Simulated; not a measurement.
# CaCr2Ge2, PBEsol +U: a self-consistent calculation at fixed positions

Program: an electronic-structure code (development build), plane waves with its own PAW datasets. The cell is a known structure type with other elements put in, at an estimated volume. It was generated, and needn't be a real material.

## Input

Lengths are in Å, energies in eV and positions fractional. Keys for the starting density, mixing and convergence are left out.

```yaml
crystal:
  lattice:
    - [4.12317977, 0.0, 0.0]
    - [-2.06158989, 3.57078294, 0.0]
    - [0.0, 0.0, 7.08609453]
  atoms:
    - { symbol: Ca, position: [0.0, 0.0, 0.0] }
    - { symbol: Cr, position: [0.3333, 0.6667, 0.6293] }
    - { symbol: Cr, position: [0.6667, 0.3333, 0.3707] }
    - { symbol: Ge, position: [0.3333, 0.6667, 0.26217] }
    - { symbol: Ge, position: [0.6667, 0.3333, 0.73783] }
kpoints:
  mp_grid: { grid: [5, 5, 3], shift: [0.0, 0.0, 0.0] }
magnetization:
  spin_polarized: false
scf:
  occupations: { method: fermi_dirac }
  lower_state_search: "off"
hamiltonian:
  pseudopotentials: { kind: paw }
  xc: pbesol
  hubbard:
    projectors: all-electron-ortho-atomic
    sites: [{ species: Cr, l: d, u_eff: 2.37 }]
basis:
  ecutwfc: 420
```

## Result

- Free energy: -16991.9090 eV per cell, -3398.3818 eV per atom (its zero depends on the PAW datasets)
- Energy extrapolated to zero smearing: -16991.7969 eV per cell
- Valence electrons: 66
- k-points at the start of the run: 24
- Spin: not polarised

Electrons near each atom are the smooth valence density's integral over a sphere (radii in Å: Ca 1.40, Cr 1.40, Ge 1.40). The spheres may overlap, only waves up to 11 Å⁻¹ are summed, and the values aren't ionic charges.

| Atom | Electrons |
|---|---|
| Ca 1 | 8.49 |
| Cr 2 | 13.22 |
| Cr 3 | 13.22 |
| Ge 4 | 13.14 |
| Ge 5 | 13.14 |

Eigenvalues of the Hubbard occupation matrices (for one spin):

- Cr 2 3d: 0.33 0.46 0.46 0.67 0.67
- Cr 3 3d: 0.33 0.46 0.46 0.67 0.67

Long-wave Fourier components of the smooth valence density, as its integral over the cell times exp(-iG·r), in electrons:

| h k l | d, Å | Re | Im |
|---|---|---|---|
| 0 0 1 | 7.086 | -11.0 | 0.00 |
| 0 1 0 | 3.571 | -14.6 | 0.00 |
| 1 0 0 | 3.571 | -14.6 | 0.00 |
| 1 -1 0 | 3.571 | -14.6 | 0.00 |
| 0 0 2 | 3.543 | -15.7 | 0.00 |
| 0 1 1 | 3.189 | 18.4 | 0.00 |
| 0 1 -1 | 3.189 | 8.18 | 0.00 |
| 1 0 1 | 3.189 | 8.18 | 0.00 |
| 1 0 -1 | 3.189 | 18.4 | 0.00 |
| 1 -1 1 | 3.189 | 18.4 | 0.00 |
| 1 -1 -1 | 3.189 | 8.19 | 0.00 |
| 1 0 2 | 2.515 | 1.96 | 0.00 |
| 1 0 -2 | 2.515 | 25.5 | 0.00 |
| 0 1 2 | 2.515 | 25.5 | 0.00 |

This state isn't known to be the ground state.
